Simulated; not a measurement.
# C4B2N2, PBE: a self-consistent calculation at fixed positions

Program: an electronic-structure code (development build), plane waves with its own PAW datasets. The cell matches entry 1525962 of the Crystallography Open Database, at 0.983 times its volume per atom.

## Input

Lengths are in Å, energies in eV and positions fractional. Keys for the starting density, mixing and convergence are left out.

```yaml
crystal:
  lattice:
    - [3.533728, 0.0, 0.0]
    - [0.0, 3.578476, 0.0]
    - [0.0, 0.0, 3.532932]
  atoms:
    - { symbol: C, position: [0.5, 0.255, 0.25] }
    - { symbol: C, position: [0.5, 0.745, 0.75] }
    - { symbol: B, position: [0.0, 0.748, 0.25] }
    - { symbol: B, position: [0.0, 0.252, 0.75] }
    - { symbol: "N", position: [0.258, 0.0, 0.0] }
    - { symbol: "N", position: [0.742, 0.0, 0.5] }
    - { symbol: C, position: [0.742, 0.5, 0.0] }
    - { symbol: C, position: [0.258, 0.5, 0.5] }
kpoints:
  mp_grid: { grid: [5, 5, 5], shift: [0.0, 0.5, 0.0] }
magnetization:
  spin_polarized: false
scf:
  occupations: { method: fermi_dirac }
  lower_state_search: "off"
hamiltonian:
  pseudopotentials: { kind: paw }
  xc: pbe
basis:
  ecutwfc: 420
```

## Result

- Free energy: -2084.0586 eV per cell, -260.5073 eV per atom (its zero depends on the PAW datasets)
- Energy extrapolated to zero smearing: -2084.0586 eV per cell
- Valence electrons: 32
- k-points at the start of the run: 27
- Spin: not polarised

Electrons near each atom are the smooth valence density's integral over a sphere (radii in Å: C 1.06, B 1.15, N 1.02). The spheres may overlap, only waves up to 11 Å⁻¹ are summed, and the values aren't ionic charges.

| Atom | Electrons |
|---|---|
| C 1 | 4.71 |
| C 2 | 4.71 |
| B 3 | 4.47 |
| B 4 | 4.47 |
| N 5 | 5.51 |
| N 6 | 5.51 |
| C 7 | 4.86 |
| C 8 | 4.86 |

Long-wave Fourier components of the smooth valence density, as the integral over the cell of the density times exp(-iG·r), in electrons:

| h k l | d, Å | Re | Im |
|---|---|---|---|
| 0 1 0 | 3.579 | 1.48 | 0.00 |
| 1 0 0 | 3.534 | -2.28 | 0.00 |
| 1 1 0 | 2.514 | -0.04 | 0.00 |
| 1 -1 0 | 2.514 | -0.04 | 0.00 |
| 0 1 1 | 2.514 | -1.36 | 0.00 |
| 0 1 -1 | 2.514 | 1.36 | 0.00 |
| 1 0 1 | 2.498 | 0.00 | -1.58 |
| 1 0 -1 | 2.498 | 0.00 | -1.58 |
| 1 1 1 | 2.049 | 3.90 | -7.32 |
| 1 1 -1 | 2.049 | -3.90 | -7.32 |
| 1 -1 1 | 2.049 | -3.90 | -7.32 |
| 1 -1 -1 | 2.049 | 3.90 | -7.32 |
| 0 2 0 | 1.789 | 2.81 | 0.00 |
| 2 0 0 | 1.767 | -2.80 | 0.00 |

This state isn't known to be the ground state.
